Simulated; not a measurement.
# Li4Mn2Ge2O8, PBE: a self-consistent calculation at fixed positions

Program: an electronic-structure code (development build), plane waves with its own PAW datasets. The cell is a known structure type with other elements put in, then strained and with its atoms displaced. It was generated, and needn't be a real material.

## Input

Lengths are in Å, energies in eV and positions fractional. Keys for the starting density, mixing and convergence are left out.

```yaml
crystal:
  lattice:
    - [6.370104, 0.043057, -0.098003]
    - [0.036608, 5.43325, 0.004111]
    - [-0.077127, 0.003805, 5.097991]
  atoms:
    - { symbol: Li, position: [0.809424, 0.866071, 0.998216] }
    - { symbol: Li, position: [0.779512, 0.196035, 0.490841] }
    - { symbol: Li, position: [0.243346, 0.833475, 0.995286] }
    - { symbol: Li, position: [0.238577, 0.181126, 0.491539] }
    - { symbol: Mn, position: [0.512002, 0.322351, 0.016071] }
    - { symbol: Mn, position: [0.985972, 0.664558, 0.502928] }
    - { symbol: Ge, position: [0.973897, 0.364588, 0.980967] }
    - { symbol: Ge, position: [0.481931, 0.679259, 0.480867] }
    - { symbol: O, position: [0.518857, 0.680725, 0.138994] }
    - { symbol: O, position: [0.002428, 0.307805, 0.670136] }
    - { symbol: O, position: [0.525725, 0.391799, 0.599768] }
    - { symbol: O, position: [0.007744, 0.628609, 0.081974] }
    - { symbol: O, position: [0.790834, 0.190215, 0.089309] }
    - { symbol: O, position: [0.697216, 0.812195, 0.603345] }
    - { symbol: O, position: [0.208981, 0.154127, 0.087456] }
    - { symbol: O, position: [0.268017, 0.808409, 0.59842] }
kpoints:
  mp_grid: { grid: [3, 4, 4], shift: [0.5, 0.0, 0.5] }
magnetization:
  spin_polarized: false
scf:
  occupations: { method: fermi_dirac }
  lower_state_search: "off"
hamiltonian:
  pseudopotentials: { kind: paw }
  xc: pbe
basis:
  ecutwfc: 420
```

## Result

- Free energy: -21744.8629 eV per cell, -1359.0539 eV per atom (its zero depends on the PAW datasets)
- Energy extrapolated to zero smearing: -21744.5597 eV per cell
- Valence electrons: 118
- k-points at the start of the run: 24
- Spin: not polarised

Electrons near each atom are the smooth valence density's integral over a sphere (radii in Å: Li 1.40, Mn 1.40, Ge 1.40, O 0.95). The spheres may overlap, only waves up to 11 Å⁻¹ are summed, and the values aren't ionic charges.

| Atom | Electrons |
|---|---|
| Li 1 | 3.72 |
| Li 2 | 3.67 |
| Li 3 | 3.79 |
| Li 4 | 3.28 |
| Mn 5 | 14.44 |
| Mn 6 | 14.42 |
| Ge 7 | 16.53 |
| Ge 8 | 15.93 |
| O 9 | 5.71 |
| O 10 | 5.90 |
| O 11 | 5.77 |
| O 12 | 5.97 |
| O 13 | 5.93 |
| O 14 | 5.81 |
| O 15 | 5.66 |
| O 16 | 5.83 |

Long-wave Fourier components of the smooth valence density, as its integral over the cell times exp(-iG·r), in electrons:

| h k l | d, Å | Re | Im |
|---|---|---|---|
| 1 0 0 | 6.367 | 2.07 | 3.55 |
| 0 1 0 | 5.433 | -24.0 | 1.66 |
| 0 0 1 | 5.096 | 1.62 | 0.65 |
| 1 1 0 | 4.161 | 2.23 | -7.17 |
| 1 -1 0 | 4.106 | -5.02 | 0.57 |
| 1 0 -1 | 4.039 | 5.22 | -1.75 |
| 1 0 1 | 3.921 | 4.62 | 6.52 |
| 0 1 1 | 3.720 | 1.69 | -35.1 |
| 0 1 -1 | 3.713 | -1.62 | -33.6 |
| 1 1 -1 | 3.253 | -1.55 | 3.26 |
| 1 -1 -1 | 3.231 | -2.33 | -1.62 |
| 1 1 1 | 3.194 | 0.59 | -0.53 |
| 2 0 0 | 3.184 | 34.7 | 2.10 |
| 1 -1 1 | 3.165 | -5.00 | -6.33 |

This state isn't known to be the ground state.
